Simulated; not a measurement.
# Ge2Nb2Li, PBEsol: a self-consistent calculation at fixed positions

Program: an electronic-structure code (development build), plane waves with its own PAW datasets. The cell is a known structure type with other elements put in, at an estimated volume. It was generated, and needn't be a real material.

## Input

Lengths are in Å, energies in eV and positions fractional. Keys for the starting density, mixing and convergence are left out.

```yaml
crystal:
  lattice:
    - [0.0, 4.016903, 0.0]
    - [4.016903, 0.0, 0.0]
    - [2.008451, 2.008451, -5.240276]
  atoms:
    - { symbol: Ge, position: [0.381, 0.381, 0.238] }
    - { symbol: Ge, position: [0.619, 0.619, 0.762] }
    - { symbol: Nb, position: [0.75, 0.25, 0.5] }
    - { symbol: Nb, position: [0.25, 0.75, 0.5] }
    - { symbol: Li, position: [0.0, 0.0, 0.0] }
kpoints:
  mp_grid: { grid: [5, 5, 4], shift: [0.5, 0.5, 0.0] }
magnetization:
  spin_polarized: false
scf:
  occupations: { method: fermi_dirac }
  lower_state_search: "off"
hamiltonian:
  pseudopotentials: { kind: paw }
  xc: pbesol
basis:
  ecutwfc: 420
```

## Result

- Free energy: -17699.7179 eV per cell, -3539.9436 eV per atom (its zero depends on the PAW datasets)
- Energy extrapolated to zero smearing: -17699.6603 eV per cell
- Valence electrons: 57
- k-points at the start of the run: 33
- Spin: not polarised

Electrons near each atom are the smooth valence density's integral over a sphere (radii in Å: Ge 1.40, Nb 1.40, Li 1.40). The spheres may overlap, only waves up to 11 Å⁻¹ are summed, and the values aren't ionic charges.

| Atom | Electrons |
|---|---|
| Ge 1 | 13.69 |
| Ge 2 | 13.69 |
| Nb 3 | 11.85 |
| Nb 4 | 11.85 |
| Li 5 | 2.56 |

Long-wave Fourier components of the smooth valence density, as its integral over the cell times exp(-iG·r), in electrons:

| h k l | d, Å | Re | Im |
|---|---|---|---|
| 0 0 1 | 5.240 | -16.4 | 0.00 |
| 0 1 0 | 3.751 | -13.8 | 0.00 |
| 0 1 1 | 3.751 | -13.8 | 0.00 |
| 1 0 0 | 3.751 | -13.8 | 0.00 |
| 1 0 1 | 3.751 | -13.8 | 0.00 |
| 1 1 1 | 2.840 | 7.85 | 0.00 |
| 1 -1 0 | 2.840 | 7.84 | 0.00 |
| 0 1 2 | 2.636 | 13.0 | 0.00 |
| 1 0 2 | 2.636 | 13.0 | 0.00 |
| 0 1 -1 | 2.636 | 13.0 | 0.00 |
| 1 0 -1 | 2.636 | 13.0 | 0.00 |
| 0 0 2 | 2.620 | -4.41 | 0.00 |
| 1 -1 1 | 2.497 | 13.6 | 0.00 |
| 1 -1 -1 | 2.497 | 13.6 | 0.00 |

This state isn't known to be the ground state.
